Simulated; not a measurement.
# Bi2Te2S, a composed functional: a self-consistent calculation at fixed positions

Program: an electronic-structure code (development build), plane waves with its own PAW datasets. The cell matches entry 9008043 of the Crystallography Open Database, at 1.040 times its volume per atom.

## Input

Lengths are in Å, energies in eV and positions fractional. Keys for the starting density, mixing and convergence are left out.

```yaml
crystal:
  lattice:
    - [0.0, -2.240809, 3.766073]
    - [0.917486, -2.04437, -3.766073]
    - [10.465817, 0.0, 0.0]
  atoms:
    - { symbol: Bi, position: [0.608, 0.216, 0.176] }
    - { symbol: Bi, position: [0.392, 0.784, 0.824] }
    - { symbol: Te, position: [0.212, 0.424, 0.364] }
    - { symbol: Te, position: [0.788, 0.576, 0.636] }
    - { symbol: S, position: [0.0, 0.0, 0.0] }
kpoints:
  mp_grid: { grid: [5, 5, 2], shift: [0.0, 0.5, 0.0] }
magnetization:
  spin_polarized: false
scf:
  occupations: { method: gaussian, width: 0.0196 }
  lower_state_search: "off"
hamiltonian:
  pseudopotentials: { kind: paw }
  xc:
    exchange: { pbe: { weight: 1.0, kappa: 1.094, mu: 0.1622 } }
    correlation: pbe
basis:
  ecutwfc: 420
```

## Result

- Free energy: -39354.9141 eV per cell, -7870.9828 eV per atom (its zero depends on the PAW datasets)
- Energy extrapolated to zero smearing: -39354.9141 eV per cell
- Valence electrons: 68
- k-points at the start of the run: 18
- Spin: not polarised

Electrons near each atom are the smooth valence density's integral over a sphere (radii in Å: Bi 1.40, Te 1.40, S 1.32). The spheres may overlap, only waves up to 11 Å⁻¹ are summed, and the values aren't ionic charges.

| Atom | Electrons |
|---|---|
| Bi 1 | 12.58 |
| Bi 2 | 12.58 |
| Te 3 | 13.97 |
| Te 4 | 13.97 |
| S 5 | 5.13 |

Long-wave Fourier components of the smooth valence density, as its integral over the cell times exp(-iG·r), in electrons:

| h k l | d, Å | Re | Im |
|---|---|---|---|
| 0 0 1 | 10.155 | -1.76 | 0.00 |
| 0 0 2 | 5.078 | -12.9 | 0.00 |
| 0 1 1 | 3.766 | -6.11 | 0.00 |
| 1 0 0 | 3.766 | -6.11 | 0.00 |
| 1 -1 0 | 3.766 | -6.11 | 0.00 |
| 1 -1 -1 | 3.683 | -11.9 | 0.00 |
| 0 1 0 | 3.683 | -11.9 | 0.00 |
| 1 0 1 | 3.683 | -11.9 | 0.00 |
| 0 1 2 | 3.397 | -0.88 | 0.00 |
| 1 0 -1 | 3.397 | -0.89 | 0.00 |
| 1 -1 1 | 3.397 | -0.89 | 0.00 |
| 0 0 3 | 3.385 | 3.21 | 0.00 |
| 1 -1 -2 | 3.221 | 37.6 | 0.00 |
| 0 1 -1 | 3.221 | 37.6 | 0.00 |

This state isn't known to be the ground state.
